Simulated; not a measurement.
# P6Sr2, a composed functional: a self-consistent calculation at fixed positions

Program: an electronic-structure code (development build), plane waves with its own PAW datasets. The cell is strained, with displaced atoms. It was generated, and needn't be a real material.

## Input

Lengths are in Å, energies in eV and positions fractional. Keys for the starting density, mixing and convergence are left out.

```yaml
crystal:
  lattice:
    - [4.511703, 3.630725, -0.025602]
    - [4.541536, -3.668379, -0.000472]
    - [2.243247, 0.008731, -5.211303]
  atoms:
    - { symbol: P, position: [0.995861, 0.009522, 0.6969] }
    - { symbol: P, position: [0.986212, 0.994736, 0.303084] }
    - { symbol: Sr, position: [0.325461, 0.349074, 0.837438] }
    - { symbol: Sr, position: [0.673227, 0.660754, 0.137228] }
    - { symbol: P, position: [0.404823, 0.878073, 0.682971] }
    - { symbol: P, position: [0.1239, 0.606019, 0.316297] }
    - { symbol: P, position: [0.617532, 0.106054, 0.325488] }
    - { symbol: P, position: [0.884296, 0.40336, 0.662901] }
kpoints:
  mp_grid: { grid: [4, 3, 4], shift: [0.0, 0.0, 0.5] }
magnetization:
  spin_polarized: false
scf:
  occupations: { method: fermi_dirac }
  lower_state_search: "off"
hamiltonian:
  pseudopotentials: { kind: paw }
  xc: { exchange: b88, correlation: pbe }
basis:
  ecutwfc: 420
```

## Result

- Free energy: -11672.5983 eV per cell, -1459.0748 eV per atom (its zero depends on the PAW datasets)
- Energy extrapolated to zero smearing: -11672.5851 eV per cell
- Valence electrons: 50
- k-points at the start of the run: 24
- Spin: not polarised

Electrons near each atom are the smooth valence density's integral over a sphere (radii in Å: P 1.39, Sr 1.40). The spheres may overlap, only waves up to 11 Å⁻¹ are summed, and the values aren't ionic charges.

| Atom | Electrons |
|---|---|
| P 1 | 4.69 |
| P 2 | 4.91 |
| Sr 3 | 8.08 |
| Sr 4 | 8.09 |
| P 5 | 4.64 |
| P 6 | 4.74 |
| P 7 | 4.85 |
| P 8 | 4.75 |

Long-wave Fourier components of the smooth valence density, as its integral over the cell times exp(-iG·r), in electrons:

| h k l | d, Å | Re | Im |
|---|---|---|---|
| 0 1 0 | 5.511 | -1.47 | 0.63 |
| 1 0 0 | 5.455 | -0.05 | 0.66 |
| 0 0 1 | 5.205 | -0.07 | 0.55 |
| 1 0 1 | 4.396 | 3.84 | -0.39 |
| 0 1 1 | 4.394 | 2.75 | 0.31 |
| 1 1 0 | 4.152 | -2.38 | 0.48 |
| 1 1 1 | 4.150 | -2.70 | -0.95 |
| 1 -1 0 | 3.649 | 6.11 | 1.37 |
| 0 1 -1 | 3.373 | -11.4 | 1.38 |
| 1 0 -1 | 3.346 | -11.5 | 0.65 |
| 1 -1 1 | 2.998 | 6.76 | 0.38 |
| 1 -1 -1 | 2.978 | 8.09 | -0.58 |
| 1 2 1 | 2.771 | 4.54 | 0.10 |
| 2 1 1 | 2.757 | 3.60 | 0.39 |

This state isn't known to be the ground state.
